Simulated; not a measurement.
# Cl2Y2C, Hartree-Fock: a self-consistent calculation at fixed positions

Program: an electronic-structure code (development build), plane waves with its own PAW datasets. The cell is a known structure type with other elements put in, at an estimated volume. It was generated, and needn't be a real material.

## Input

Lengths are in Å, energies in eV and positions fractional. Keys for the starting density, mixing and convergence are left out.

```yaml
crystal:
  lattice:
    - [1.839078, 3.185372, 0.0]
    - [-1.839078, 3.185372, 0.0]
    - [0.0, 0.0, 9.245283]
  atoms:
    - { symbol: Cl, position: [0.3333, 0.3334, 0.8343] }
    - { symbol: Cl, position: [0.6667, 0.6666, 0.1657] }
    - { symbol: "Y", position: [0.3333, 0.3334, 0.35475] }
    - { symbol: "Y", position: [0.6667, 0.6666, 0.64525] }
    - { symbol: C, position: [0.0, 0.0, 0.5] }
kpoints:
  mp_grid: { grid: [4, 4, 1], shift: [0, 0, 0] }
magnetization:
  spin_polarized: false
scf:
  occupations: { method: cold, width: 0.0221 }
hamiltonian:
  pseudopotentials: { kind: paw }
  xc: hf
basis:
  ecutwfc: 420
```

## Result

The hybrid ran on the mesh above. Its free energy and density were then corrected to a 6×6×2 mesh, by adding the change that a PBE run showed between the two meshes.

- Free energy: -9994.0747 eV per cell, -1998.8149 eV per atom (its zero depends on the PAW datasets)
- Valence electrons: 40
- k-points at the start of the run: 7
- Spin: not polarised

Electrons near each atom are the smooth valence density's integral over a sphere (radii in Å: Cl 1.28, Y 1.40, C 1.06). The spheres may overlap, only waves up to 11 Å⁻¹ are summed, and the values aren't ionic charges.

| Atom | Electrons |
|---|---|
| Cl 1 | 6.35 |
| Cl 2 | 6.35 |
| Y 3 | 8.78 |
| Y 4 | 8.78 |
| C 5 | 3.81 |

Long-wave Fourier components of the smooth valence density, as its integral over the cell times exp(-iG·r), in electrons:

| h k l | d, Å | Re | Im |
|---|---|---|---|
| 0 0 1 | 9.245 | -9.42 | 0.00 |
| 0 0 2 | 4.623 | -5.22 | 0.00 |
| 0 1 0 | 3.185 | -6.57 | 0.00 |
| 1 1 0 | 3.185 | -6.56 | 0.00 |
| 1 0 0 | 3.185 | -6.56 | 0.00 |
| 0 0 3 | 3.082 | -0.19 | 0.00 |
| 0 1 1 | 3.012 | -2.98 | 0.00 |
| 0 1 -1 | 3.012 | 0.57 | 0.00 |
| 1 0 1 | 3.012 | -2.99 | 0.00 |
| 1 0 -1 | 3.012 | 0.57 | 0.00 |
| 1 1 1 | 3.012 | 0.57 | 0.00 |
| 1 1 -1 | 3.012 | -2.99 | 0.00 |
| 0 1 2 | 2.623 | 16.4 | 0.00 |
| 0 1 -2 | 2.623 | -6.96 | 0.00 |

This state isn't known to be the ground state.
